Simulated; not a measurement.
# P2Pd2O6, PBE: a self-consistent calculation at fixed positions

Program: an electronic-structure code (development build), plane waves with its own PAW datasets. The cell is a known structure type with other elements put in, at an estimated volume. It was generated, and needn't be a real material.

## Input

Lengths are in Å, energies in eV and positions fractional. Keys for the starting density, mixing and convergence are left out.

```yaml
crystal:
  lattice:
    - [2.938461, 0.0, 0.0]
    - [1.469231, -4.66223, 0.0]
    - [0.0, 0.0, -6.909428]
  atoms:
    - { symbol: P, position: [0.25, 0.5, 0.75] }
    - { symbol: P, position: [0.75, 0.5, 0.25] }
    - { symbol: Pd, position: [0.0, 0.0, 0.0] }
    - { symbol: Pd, position: [0.0, 0.0, 0.5] }
    - { symbol: O, position: [0.9253, 0.1494, 0.75] }
    - { symbol: O, position: [0.0747, 0.8506, 0.25] }
    - { symbol: O, position: [0.623, 0.754, 0.9549] }
    - { symbol: O, position: [0.377, 0.246, 0.4549] }
    - { symbol: O, position: [0.377, 0.246, 0.0451] }
    - { symbol: O, position: [0.623, 0.754, 0.5451] }
kpoints:
  mp_grid: { grid: [6, 4, 3], shift: [0.5, 0.0, 0.0] }
magnetization:
  spin_polarized: false
scf:
  occupations: { method: fermi_dirac }
  lower_state_search: "off"
hamiltonian:
  pseudopotentials: { kind: paw }
  xc: pbe
basis:
  ecutwfc: 420
```

## Result

- Free energy: -18845.0413 eV per cell, -1884.5041 eV per atom (its zero depends on the PAW datasets)
- Energy extrapolated to zero smearing: -18844.9776 eV per cell
- Valence electrons: 82
- k-points at the start of the run: 24
- Spin: not polarised

Electrons near each atom are the smooth valence density's integral over a sphere (radii in Å: P 1.39, Pd 1.40, O 0.95). The spheres may overlap, only waves up to 11 Å⁻¹ are summed, and the values aren't ionic charges.

| Atom | Electrons |
|---|---|
| P 1 | 4.09 |
| P 2 | 4.09 |
| Pd 3 | 19.07 |
| Pd 4 | 19.07 |
| O 5 | 5.78 |
| O 6 | 5.78 |
| O 7 | 5.75 |
| O 8 | 5.75 |
| O 9 | 5.75 |
| O 10 | 5.75 |

Long-wave Fourier components of the smooth valence density, as its integral over the cell times exp(-iG·r), in electrons:

| h k l | d, Å | Re | Im |
|---|---|---|---|
| 0 1 0 | 4.662 | 29.8 | 0.00 |
| 0 1 1 | 3.865 | 2.37 | 0.00 |
| 0 1 -1 | 3.865 | -2.37 | 0.00 |
| 0 0 2 | 3.455 | 27.6 | 0.00 |
| 1 0 0 | 2.803 | 17.1 | 0.00 |
| 1 1 0 | 2.803 | 17.1 | 0.00 |
| 0 1 2 | 2.776 | 19.5 | 0.00 |
| 0 1 -2 | 2.776 | 19.5 | 0.00 |
| 1 0 1 | 2.597 | -4.53 | 0.00 |
| 1 0 -1 | 2.597 | 4.53 | 0.00 |
| 1 1 1 | 2.597 | 4.53 | 0.00 |
| 1 1 -1 | 2.597 | -4.53 | 0.00 |
| 0 2 0 | 2.331 | 2.94 | 0.00 |
| 0 2 1 | 2.209 | 6.36 | 0.00 |

This state isn't known to be the ground state.
